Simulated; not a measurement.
# Pt4C2, r2SCAN with spin-orbit coupling: a self-consistent calculation at fixed positions

Program: an electronic-structure code (development build), plane waves with its own PAW datasets. The cell is a known structure type with other elements put in, at an estimated volume. It was generated, and needn't be a real material.

## Input

Lengths are in Å, energies in eV and positions fractional. Keys for the starting density, mixing and convergence are left out.

```yaml
crystal:
  lattice:
    - [0.0, 3.330957, 3.330957]
    - [3.330957, 0.0, 3.330957]
    - [3.330957, 3.330957, 0.0]
  atoms:
    - { symbol: Pt, position: [0.625, 0.625, 0.625] }
    - { symbol: Pt, position: [0.125, 0.625, 0.625] }
    - { symbol: Pt, position: [0.625, 0.625, 0.125] }
    - { symbol: Pt, position: [0.625, 0.125, 0.625] }
    - { symbol: C, position: [0.0, 0.0, 0.0] }
    - { symbol: C, position: [0.25, 0.25, 0.25] }
kpoints:
  mp_grid: { grid: [5, 5, 5], shift: [0.0, 0.0, 0.0] }
magnetization:
  noncollinear: true
  spin_orbit: true
scf:
  occupations: { method: gaussian, width: 0.0201 }
hamiltonian:
  pseudopotentials: { kind: paw_fr }
  xc: r2scan
basis:
  ecutwfc: 500
```

## Result

- Free energy: -50531.6148 eV per cell, -8421.9358 eV per atom (its zero depends on the PAW datasets)
- Energy extrapolated to zero smearing: -50531.6135 eV per cell
- Valence electrons: 80
- k-points at the start of the run: 10
- Spin: spinor wavefunctions, with every site's spin moment under 0.01 μB

Electrons near each atom are the smooth valence density's integral over a sphere (radii in Å: Pt 1.40, C 1.06). The spheres may overlap, only waves up to 11 Å⁻¹ are summed, and the values aren't ionic charges.

| Atom | Electrons |
|---|---|
| Pt 1 | 18.09 |
| Pt 2 | 18.09 |
| Pt 3 | 18.09 |
| Pt 4 | 18.09 |
| C 5 | 3.10 |
| C 6 | 3.10 |

Long-wave Fourier components of the smooth valence density, as its integral over the cell times exp(-iG·r), in electrons:

| h k l | d, Å | Re | Im |
|---|---|---|---|
| 0 1 0 | 3.846 | -15.7 | 15.7 |
| 1 0 0 | 3.846 | -15.7 | 15.7 |
| 1 1 1 | 3.846 | -15.7 | -15.7 |
| 0 0 1 | 3.846 | -15.7 | 15.7 |
| 1 -1 0 | 2.355 | 2.93 | 0.00 |
| 0 1 -1 | 2.355 | 2.93 | 0.00 |
| 1 0 -1 | 2.355 | 2.93 | 0.00 |
| 1 2 1 | 2.355 | 2.93 | 0.00 |
| 2 1 1 | 2.355 | 2.93 | 0.00 |
| 1 1 2 | 2.355 | 2.93 | 0.00 |
| 1 -1 1 | 2.009 | 10.2 | -10.2 |
| 1 -1 -1 | 2.009 | 10.2 | 10.2 |
| 0 1 2 | 2.009 | 10.2 | 10.2 |
| 0 2 1 | 2.009 | 10.2 | 10.2 |

This state isn't known to be the ground state.
